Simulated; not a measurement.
# BaF8B2, BLYP: a self-consistent calculation at fixed positions

Program: an electronic-structure code (development build), plane waves with its own PAW datasets. The cell is disordered. It was generated, and needn't be a real material.

## Input

Lengths are in Å, energies in eV and positions fractional. Keys for the starting density, mixing and convergence are left out.

```yaml
crystal:
  lattice:
    - [5.767801, 0.106554, -0.253546]
    - [0.096869, 4.818354, -1.024573]
    - [-0.506231, -0.118718, 5.194819]
  atoms:
    - { symbol: Ba, position: [0.095123, 0.019953, 0.265074] }
    - { symbol: F, position: [0.844526, 0.884454, 0.705675] }
    - { symbol: F, position: [0.599178, 0.159661, 0.334472] }
    - { symbol: F, position: [0.770083, 0.248752, 0.671783] }
    - { symbol: F, position: [0.008505, 0.557725, 0.73413] }
    - { symbol: F, position: [0.524849, 0.934103, 0.639577] }
    - { symbol: F, position: [0.422995, 0.644411, 0.826927] }
    - { symbol: F, position: [0.237134, 0.427547, 0.964555] }
    - { symbol: F, position: [0.745262, 0.606048, 0.919501] }
    - { symbol: B, position: [0.496912, 0.565354, 0.352136] }
    - { symbol: B, position: [0.570576, 0.26185, 0.969799] }
kpoints:
  mp_grid: { grid: [3, 4, 4], shift: [0.5, 0.5, 0.5] }
magnetization:
  spin_polarized: false
scf:
  occupations: { method: fermi_dirac }
  lower_state_search: "off"
hamiltonian:
  pseudopotentials: { kind: paw }
  xc: blyp
basis:
  ecutwfc: 420
```

## Result

- Free energy: -12745.8899 eV per cell, -1158.7173 eV per atom (its zero depends on the PAW datasets)
- Energy extrapolated to zero smearing: -12745.7558 eV per cell
- Valence electrons: 72
- k-points at the start of the run: 24
- Spin: not polarised

Electrons near each atom are the smooth valence density's integral over a sphere (radii in Å: Ba 1.40, F 0.96, B 1.15). The spheres may overlap, only waves up to 11 Å⁻¹ are summed, and the values aren't ionic charges.

| Atom | Electrons |
|---|---|
| Ba 1 | 7.24 |
| F 2 | 6.55 |
| F 3 | 6.61 |
| F 4 | 6.60 |
| F 5 | 6.54 |
| F 6 | 6.62 |
| F 7 | 6.57 |
| F 8 | 6.60 |
| F 9 | 6.57 |
| B 10 | 1.94 |
| B 11 | 1.93 |

Long-wave Fourier components of the smooth valence density, as its integral over the cell times exp(-iG·r), in electrons:

| h k l | d, Å | Re | Im |
|---|---|---|---|
| 1 0 0 | 5.716 | -4.73 | 10.3 |
| 0 0 1 | 5.034 | 2.29 | 20.3 |
| 0 1 0 | 4.793 | -2.38 | 1.67 |
| 1 0 -1 | 4.057 | 11.0 | -9.33 |
| 0 1 -1 | 3.947 | -4.64 | 13.9 |
| 1 1 0 | 3.700 | -1.20 | 7.40 |
| 1 -1 0 | 3.646 | -4.32 | 5.50 |
| 1 0 1 | 3.549 | -7.40 | -5.21 |
| 1 1 -1 | 3.442 | -1.21 | 5.10 |
| 0 1 1 | 3.134 | -26.7 | -5.13 |
| 1 -1 1 | 3.084 | 2.19 | -3.94 |
| 2 0 0 | 2.858 | 0.24 | -1.28 |
| 1 -1 -1 | 2.838 | 19.9 | 5.86 |
| 1 1 1 | 2.667 | -2.18 | -7.48 |

This state isn't known to be the ground state.
